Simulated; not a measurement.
# Al2Ge2Na2, r2SCAN: a self-consistent calculation at fixed positions

Program: an electronic-structure code (development build), plane waves with its own PAW datasets. The cell is a known structure type with other elements put in, at an estimated volume. It was generated, and needn't be a real material.

## Input

Lengths are in Å, energies in eV and positions fractional. Keys for the starting density, mixing and convergence are left out.

```yaml
crystal:
  lattice:
    - [4.167053, 0.0, 0.0]
    - [0.0, 4.167053, 0.0]
    - [0.0, 0.0, 7.4362]
  atoms:
    - { symbol: Al, position: [0.75, 0.25, 0.0] }
    - { symbol: Al, position: [0.25, 0.75, 0.0] }
    - { symbol: Ge, position: [0.25, 0.25, 0.223] }
    - { symbol: Ge, position: [0.75, 0.75, 0.777] }
    - { symbol: Na, position: [0.25, 0.25, 0.622] }
    - { symbol: Na, position: [0.75, 0.75, 0.378] }
kpoints:
  mp_grid: { grid: [4, 4, 3], shift: [0.0, 0.0, 0.0] }
magnetization:
  spin_polarized: false
scf:
  occupations: { method: gaussian, width: 0.2632 }
  lower_state_search: "off"
hamiltonian:
  pseudopotentials: { kind: paw }
  xc: r2scan
basis:
  ecutwfc: 500
```

## Result

- Free energy: -12665.1536 eV per cell, -2110.8589 eV per atom (its zero depends on the PAW datasets)
- Energy extrapolated to zero smearing: -12665.1339 eV per cell
- Valence electrons: 52
- k-points at the start of the run: 12
- Spin: not polarised

Electrons near each atom are the smooth valence density's integral over a sphere (radii in Å: Al 1.40, Ge 1.40, Na 1.40). The spheres may overlap, only waves up to 11 Å⁻¹ are summed, and the values aren't ionic charges.

| Atom | Electrons |
|---|---|
| Al 1 | 2.08 |
| Al 2 | 2.08 |
| Ge 3 | 13.03 |
| Ge 4 | 13.03 |
| Na 5 | 8.27 |
| Na 6 | 8.27 |

Long-wave Fourier components of the smooth valence density, as its integral over the cell times exp(-iG·r), in electrons:

| h k l | d, Å | Re | Im |
|---|---|---|---|
| 0 0 1 | 7.436 | -3.01 | 0.00 |
| 0 0 2 | 3.718 | -18.1 | 0.00 |
| 0 1 1 | 3.635 | -11.4 | 0.00 |
| 0 1 -1 | 3.635 | 11.4 | 0.00 |
| 1 0 1 | 3.635 | -11.4 | 0.00 |
| 1 0 -1 | 3.635 | 11.4 | 0.00 |
| 1 1 0 | 2.947 | -31.6 | 0.00 |
| 1 -1 0 | 2.947 | 31.6 | 0.00 |
| 0 1 2 | 2.774 | -19.0 | 0.00 |
| 0 1 -2 | 2.774 | 19.0 | 0.00 |
| 1 0 2 | 2.774 | -19.0 | 0.00 |
| 1 0 -2 | 2.774 | 19.0 | 0.00 |
| 1 1 1 | 2.739 | 6.73 | 0.00 |
| 1 1 -1 | 2.739 | 6.73 | 0.00 |

This state isn't known to be the ground state.
